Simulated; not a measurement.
# Ba2Ti2O6, r2SCAN: a self-consistent calculation at fixed positions

Program: an electronic-structure code (development build), plane waves with its own PAW datasets. The cell matches entry 5910149 of the Crystallography Open Database, at 0.983 times its volume per atom.

## Input

Lengths are in Å, energies in eV and positions fractional. Keys for the starting density, mixing and convergence are left out.

```yaml
crystal:
  lattice:
    - [3.9477112, 3.9477112, 0.0]
    - [3.9477112, -3.9477112, 0.0]
    - [0.0, 0.0, 3.9477112]
  atoms:
    - { symbol: Ba, position: [0.0, 0.0, 0.0] }
    - { symbol: Ba, position: [0.5, 0.5, 0.0] }
    - { symbol: Ti, position: [0.0, 0.5, 0.5] }
    - { symbol: Ti, position: [0.5, 0.0, 0.5] }
    - { symbol: O, position: [0.0, 0.5, 0.0] }
    - { symbol: O, position: [0.5, 0.0, 0.0] }
    - { symbol: O, position: [0.25, 0.75, 0.5] }
    - { symbol: O, position: [0.75, 0.25, 0.5] }
    - { symbol: O, position: [0.25, 0.25, 0.5] }
    - { symbol: O, position: [0.75, 0.75, 0.5] }
kpoints:
  mp_grid: { grid: [3, 3, 5], shift: [0.0, 0.0, 0.0] }
magnetization:
  spin_polarized: true
scf:
  occupations: { method: methfessel_paxton, width: 0.1246 }
hamiltonian:
  pseudopotentials: { kind: paw }
  xc: r2scan
basis:
  ecutwfc: 500
```

## Result

- Free energy: -20367.4880 eV per cell, -2036.7488 eV per atom (its zero depends on the PAW datasets)
- Energy extrapolated to zero smearing: -20367.4880 eV per cell
- Valence electrons: 80
- k-points at the start of the run: 9
- Spin: collinear, with every site's spin moment under 0.01 μB

Electrons near each atom are the smooth valence density's integral over a sphere (radii in Å: Ba 1.40, Ti 1.40, O 0.95). The spheres may overlap, only waves up to 11 Å⁻¹ are summed, and the values aren't ionic charges.

| Atom | Electrons |
|---|---|
| Ba 1 | 7.47 |
| Ba 2 | 7.47 |
| Ti 3 | 11.85 |
| Ti 4 | 11.85 |
| O 5 | 5.77 |
| O 6 | 5.77 |
| O 7 | 5.77 |
| O 8 | 5.77 |
| O 9 | 5.77 |
| O 10 | 5.77 |

Long-wave Fourier components of the smooth valence density, as its integral over the cell times exp(-iG·r), in electrons:

| h k l | d, Å | Re | Im |
|---|---|---|---|
| 0 0 1 | 3.948 | -17.0 | 0.00 |
| 1 1 0 | 3.948 | -17.0 | 0.00 |
| 1 -1 0 | 3.948 | -17.0 | 0.00 |
| 0 2 0 | 2.792 | 10.7 | 0.00 |
| 1 1 1 | 2.792 | 10.7 | 0.00 |
| 1 1 -1 | 2.792 | 10.7 | 0.00 |
| 1 -1 1 | 2.792 | 10.7 | 0.00 |
| 1 -1 -1 | 2.792 | 10.7 | 0.00 |
| 2 0 0 | 2.792 | 10.7 | 0.00 |
| 0 2 1 | 2.279 | 13.9 | 0.00 |
| 0 2 -1 | 2.279 | 13.9 | 0.00 |
| 2 0 1 | 2.279 | 13.9 | 0.00 |
| 2 0 -1 | 2.279 | 13.9 | 0.00 |
| 0 0 2 | 1.974 | 29.1 | 0.00 |

This state isn't known to be the ground state.
